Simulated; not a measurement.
# SnAu2Cl6Br, a composed functional: a self-consistent calculation at fixed positions

Program: an electronic-structure code (development build), plane waves with its own PAW datasets. The cell is a crystal's, with a point defect. It was generated, and needn't be a real material.

## Input

Lengths are in Å, energies in eV and positions fractional. Keys for the starting density, mixing and convergence are left out.

```yaml
crystal:
  lattice:
    - [-0.015711, 4.802184, 4.823672]
    - [4.79942, -0.033247, 4.841207]
    - [4.799065, 4.819364, -0.032892]
  atoms:
    - { symbol: Sn, position: [0.011129, 0.991142, 0.982948] }
    - { symbol: Au, position: [0.250523, 0.246966, 0.217965] }
    - { symbol: Au, position: [0.690524, 0.808943, 0.764229] }
    - { symbol: Cl, position: [0.801997, 0.185869, 0.250833] }
    - { symbol: Cl, position: [0.262314, 0.760238, 0.218164] }
    - { symbol: Cl, position: [0.218622, 0.733764, 0.790165] }
    - { symbol: Cl, position: [0.712025, 0.197136, 0.818644] }
    - { symbol: Cl, position: [0.204162, 0.20613, 0.778923] }
    - { symbol: Cl, position: [0.763963, 0.771145, 0.208922] }
    - { symbol: Br, position: [0.543198, 0.524131, 0.54765] }
kpoints:
  mp_grid: { grid: [3, 3, 3], shift: [0.0, 0.0, 0.0] }
magnetization:
  spin_polarized: false
scf:
  occupations: { method: fermi_dirac }
  lower_state_search: "off"
hamiltonian:
  pseudopotentials: { kind: paw }
  xc:
    exchange: { pbe: { weight: 1.0, kappa: 1.127, mu: 0.1181 } }
    correlation: pbe
basis:
  ecutwfc: 420
```

## Result

- Free energy: -40971.5173 eV per cell, -4097.1517 eV per atom (its zero depends on the PAW datasets)
- Energy extrapolated to zero smearing: -40971.4407 eV per cell
- Valence electrons: 101
- k-points at the start of the run: 14
- Spin: not polarised

Electrons near each atom are the smooth valence density's integral over a sphere (radii in Å: Sn 1.40, Au 1.40, Cl 1.28, Br 1.40). The spheres may overlap, only waves up to 11 Å⁻¹ are summed, and the values aren't ionic charges.

| Atom | Electrons |
|---|---|
| Sn 1 | 13.50 |
| Au 2 | 17.51 |
| Au 3 | 17.50 |
| Cl 4 | 6.29 |
| Cl 5 | 6.23 |
| Cl 6 | 6.45 |
| Cl 7 | 6.37 |
| Cl 8 | 6.55 |
| Cl 9 | 6.34 |
| Br 10 | 6.25 |

Long-wave Fourier components of the smooth valence density, as its integral over the cell times exp(-iG·r), in electrons:

| h k l | d, Å | Re | Im |
|---|---|---|---|
| 0 1 0 | 5.594 | 18.7 | 1.25 |
| 0 0 1 | 5.593 | 18.5 | 2.38 |
| 1 0 0 | 5.567 | 3.65 | -0.69 |
| 1 1 1 | 5.543 | 4.17 | 4.46 |
| 1 1 0 | 4.849 | -5.37 | -0.05 |
| 1 0 1 | 4.827 | -4.87 | -9.84 |
| 0 1 1 | 4.807 | -3.14 | 3.28 |
| 0 1 -1 | 3.439 | 31.0 | -4.90 |
| 1 0 -1 | 3.419 | 28.7 | 2.09 |
| 1 -1 0 | 3.412 | 27.7 | 9.93 |
| 1 2 1 | 3.408 | 27.9 | -6.72 |
| 2 1 1 | 3.403 | 28.5 | 0.00 |
| 1 1 2 | 3.401 | 27.0 | 4.56 |
| 1 1 -1 | 2.930 | 3.49 | 0.87 |

This state isn't known to be the ground state.
